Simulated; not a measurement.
# PrTe2Fe2Ga2CeAg2, a composed functional +U: a self-consistent calculation at fixed positions

Program: an electronic-structure code (development build), plane waves with its own PAW datasets. The cell is a stack of two films. It was generated, and needn't be a real material.

## Input

Lengths are in Å, energies in eV and positions fractional. Keys for the starting density, mixing and convergence are left out.

```yaml
crystal:
  lattice:
    - [4.517497, -0.038309, -0.018982]
    - [2.310818, -6.361254, 0.09324]
    - [-0.037125, -0.147828, 8.672787]
  atoms:
    - { symbol: Pr, position: [0.628018, 0.631353, 0.224487], spin: 2.0 }
    - { symbol: Te, position: [0.918856, 0.077157, 0.435426], spin: 0.0 }
    - { symbol: Te, position: [0.347826, 0.2736, 0.068866], spin: 0.0 }
    - { symbol: Fe, position: [0.330829, 0.264983, 0.372522], spin: 4.0 }
    - { symbol: Fe, position: [0.000382, 0.103688, 0.143682], spin: 4.0 }
    - { symbol: Ga, position: [0.886436, 0.215511, 0.733324], spin: 0.0 }
    - { symbol: Ga, position: [0.164068, 0.767512, 0.837308], spin: 0.0 }
    - { symbol: Ce, position: [0.571628, 0.785319, 0.555649], spin: 1.0 }
    - { symbol: Ag, position: [0.332733, 0.416101, 0.677546], spin: 0.0 }
    - { symbol: Ag, position: [0.746784, 0.49464, 0.915], spin: 0.0 }
kpoints:
  mp_grid: { grid: [4, 3, 2], shift: [0.0, 0.5, 0.5] }
magnetization:
  spin_polarized: true
scf:
  occupations: { method: fermi_dirac }
hamiltonian:
  pseudopotentials: { kind: paw }
  xc: { exchange: rpbe, correlation: lda }
  hubbard:
    projectors: all-electron-ortho-atomic
    sites:
      - { species: Ce, l: f, u_eff: 5.47 }
      - { species: Fe, l: d, u_eff: 4.76 }
      - { species: Pr, l: f, u_eff: 5.23 }
basis:
  ecutwfc: 420
```

## Result

- Free energy: -59729.1872 eV per cell, -5972.9187 eV per atom (its zero depends on the PAW datasets)
- Energy extrapolated to zero smearing: -59729.0924 eV per cell
- Valence electrons: 153
- k-points at the start of the run: 12
- Spin: collinear
- Total spin moment of the cell: about 10.2 μB

Electrons near each atom are the smooth valence density's integral over a sphere (radii in Å: Pr 1.40, Te 1.40, Fe 1.40, Ga 1.40, Ce 1.40, Ag 1.40). The spheres may overlap, only waves up to 11 Å⁻¹ are summed, and the values aren't ionic charges. The spin moments are the program's own, from other spheres that don't overlap.

| Atom | Electrons | Spin moment, μB |
|---|---|---|
| Pr 1 | 10.66 | 2.78 |
| Te 2 | 14.41 | -0.03 |
| Te 3 | 14.38 | -0.02 |
| Fe 4 | 15.44 | 2.71 |
| Fe 5 | 15.53 | 2.65 |
| Ga 6 | 12.07 | -0.01 |
| Ga 7 | 11.85 | 0.00 |
| Ce 8 | 9.41 | 1.09 |
| Ag 9 | 18.18 | 0.00 |
| Ag 10 | 18.24 | 0.01 |

Long-wave Fourier components of the smooth valence density, as its integral over the cell times exp(-iG·r), in electrons:

| h k l | d, Å | Re | Im |
|---|---|---|---|
| 0 0 1 | 8.669 | 3.40 | 5.31 |
| 0 1 0 | 6.339 | -12.7 | -36.0 |
| 0 1 1 | 5.200 | -26.3 | -20.3 |
| 0 1 -1 | 5.037 | -3.00 | 24.1 |
| 0 0 2 | 4.335 | -7.09 | 1.27 |
| 1 1 0 | 4.278 | 16.9 | -7.75 |
| 1 0 0 | 4.232 | 3.75 | -6.87 |
| 1 1 1 | 3.841 | -2.33 | -1.78 |
| 1 0 -1 | 3.833 | 7.30 | 3.64 |
| 1 1 -1 | 3.832 | 10.9 | -29.8 |
| 1 0 1 | 3.774 | 6.12 | 7.51 |
| 0 1 2 | 3.635 | -3.09 | -3.69 |
| 0 1 -2 | 3.524 | 16.9 | 4.56 |
| 0 2 0 | 3.169 | -15.3 | -8.17 |

A later search on this cell and these settings reached a lower state, so the state above isn't the ground state. An open f shell has many self-consistent states, and a run often ends in a higher one.
